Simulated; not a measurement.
# Ba4Si4Zn4, r2SCAN: a self-consistent calculation at fixed positions

Program: an electronic-structure code (development build), plane waves with its own PAW datasets. The cell is a slab in vacuum. It was generated, and needn't be a real material.

## Input

Lengths are in Å, energies in eV and positions fractional. Keys for the starting density, mixing and convergence are left out.

```yaml
crystal:
  lattice:
    - [9.898769, 0.0, 0.0]
    - [-0.086519, 4.39624, 0.0]
    - [0.0, 0.0, 18.207899]
  atoms:
    - { symbol: Ba, position: [0.99863, 0.225736, 0.09943] }
    - { symbol: Ba, position: [0.012689, 0.748664, 0.324874] }
    - { symbol: Ba, position: [0.512519, 0.257675, 0.11179] }
    - { symbol: Ba, position: [0.503637, 0.73944, 0.326407] }
    - { symbol: Si, position: [0.24266, 0.771283, 0.178034] }
    - { symbol: Si, position: [0.263084, 0.253547, 0.403294] }
    - { symbol: Si, position: [0.754265, 0.743483, 0.03544] }
    - { symbol: Si, position: [0.755088, 0.240219, 0.259435] }
    - { symbol: Zn, position: [0.759424, 0.740898, 0.191081] }
    - { symbol: Zn, position: [0.754667, 0.213192, 0.403699] }
    - { symbol: Zn, position: [0.257056, 0.745711, 0.034022] }
    - { symbol: Zn, position: [0.253158, 0.260597, 0.251572] }
kpoints:
  mp_grid: { grid: [2, 4, 1], shift: [0.0, 0.0, 0.0] }
magnetization:
  spin_polarized: false
scf:
  occupations: { method: methfessel_paxton, width: 0.0747 }
  lower_state_search: "off"
hamiltonian:
  pseudopotentials: { kind: paw }
  xc: r2scan
basis:
  ecutwfc: 500
```

## Result

- Free energy: -39714.3930 eV per cell, -3309.5327 eV per atom (its zero depends on the PAW datasets)
- Energy extrapolated to zero smearing: -39714.3920 eV per cell
- Valence electrons: 104
- k-points at the start of the run: 6
- Spin: not polarised

Electrons near each atom are the smooth valence density's integral over a sphere (radii in Å: Ba 1.40, Si 1.40, Zn 1.40). The spheres may overlap, only waves up to 11 Å⁻¹ are summed, and the values aren't ionic charges.

| Atom | Electrons |
|---|---|
| Ba 1 | 7.33 |
| Ba 2 | 7.33 |
| Ba 3 | 7.33 |
| Ba 4 | 7.33 |
| Si 5 | 3.15 |
| Si 6 | 2.79 |
| Si 7 | 2.81 |
| Si 8 | 3.18 |
| Zn 9 | 11.22 |
| Zn 10 | 10.96 |
| Zn 11 | 10.97 |
| Zn 12 | 11.20 |

Long-wave Fourier components of the smooth valence density, as its integral over the cell times exp(-iG·r), in electrons:

| h k l | d, Å | Re | Im |
|---|---|---|---|
| 0 0 1 | 18.208 | 14.4 | -71.5 |
| 1 0 0 | 9.897 | 0.35 | 0.26 |
| 0 0 2 | 9.104 | -12.7 | -4.84 |
| 1 0 1 | 8.695 | 2.80 | -10.9 |
| 1 0 -1 | 8.695 | -2.02 | -10.6 |
| 1 0 2 | 6.700 | -4.42 | -2.44 |
| 1 0 -2 | 6.700 | 4.87 | -2.02 |
| 0 0 3 | 6.069 | 10.9 | -13.3 |
| 1 0 3 | 5.174 | 7.58 | -11.7 |
| 1 0 -3 | 5.174 | -6.90 | -11.4 |
| 2 0 0 | 4.948 | -26.6 | 1.47 |
| 2 0 1 | 4.775 | -1.93 | 16.6 |
| 2 0 -1 | 4.775 | -3.12 | -15.7 |
| 0 0 4 | 4.552 | -2.73 | -6.59 |

This state isn't known to be the ground state.
